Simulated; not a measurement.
# Al2O2Cl, a composed functional: a self-consistent calculation at fixed positions

Program: an electronic-structure code (development build), plane waves with its own PAW datasets. The cell is a crystal's, with a point defect. It was generated, and needn't be a real material.

## Input

Lengths are in Å, energies in eV and positions fractional. Keys for the starting density, mixing and convergence are left out.

```yaml
crystal:
  lattice:
    - [3.454933, -0.13937, 0.111327]
    - [-0.138985, 3.575936, 0.067741]
    - [0.235878, 0.143926, 7.679944]
  atoms:
    - { symbol: Al, position: [0.993837, 0.496248, 0.066256] }
    - { symbol: Al, position: [0.496204, 0.998246, 0.928174] }
    - { symbol: O, position: [0.990805, 0.995404, 0.943883] }
    - { symbol: O, position: [0.496461, 0.514872, 0.049081] }
    - { symbol: Cl, position: [0.99824, 0.986645, 0.301066] }
kpoints:
  mp_grid: { grid: [5, 5, 3], shift: [0.5, 0.5, 0.5] }
magnetization:
  spin_polarized: false
scf:
  occupations: { method: fermi_dirac, width: 0.1497 }
  lower_state_search: "off"
hamiltonian:
  pseudopotentials: { kind: paw }
  xc: { exchange: { pbe: 0.16, rpw86: 0.84 }, correlation: lda }
basis:
  ecutwfc: 420
```

## Result

- Free energy: -3394.3423 eV per cell, -678.8685 eV per atom (its zero depends on the PAW datasets)
- Energy extrapolated to zero smearing: -3394.2990 eV per cell
- Valence electrons: 25
- k-points at the start of the run: 38
- Spin: not polarised

Electrons near each atom are the smooth valence density's integral over a sphere (radii in Å: Al 1.40, O 0.95, Cl 1.28). The spheres may overlap, only waves up to 11 Å⁻¹ are summed, and the values aren't ionic charges.

| Atom | Electrons |
|---|---|
| Al 1 | 3.70 |
| Al 2 | 3.71 |
| O 3 | 6.00 |
| O 4 | 6.01 |
| Cl 5 | 6.27 |

Long-wave Fourier components of the smooth valence density, as its integral over the cell times exp(-iG·r), in electrons:

| h k l | d, Å | Re | Im |
|---|---|---|---|
| 0 0 1 | 7.663 | 12.8 | -5.68 |
| 0 0 2 | 3.832 | 5.41 | 3.17 |
| 0 1 0 | 3.565 | 4.46 | 0.97 |
| 1 0 0 | 3.442 | 4.09 | 0.22 |
| 0 1 1 | 3.285 | -0.87 | 0.31 |
| 1 0 1 | 3.219 | -1.34 | -0.99 |
| 0 1 -1 | 3.182 | -1.63 | 0.57 |
| 1 0 -1 | 3.066 | -1.10 | 1.05 |
| 0 1 2 | 2.666 | -2.67 | 7.54 |
| 1 0 2 | 2.648 | -2.79 | 6.47 |
| 1 -1 0 | 2.583 | 10.7 | 0.41 |
| 0 1 -2 | 2.558 | -2.51 | -6.67 |
| 0 0 3 | 2.554 | 6.76 | 1.98 |
| 1 0 -2 | 2.481 | -2.06 | -5.95 |

This state isn't known to be the ground state.
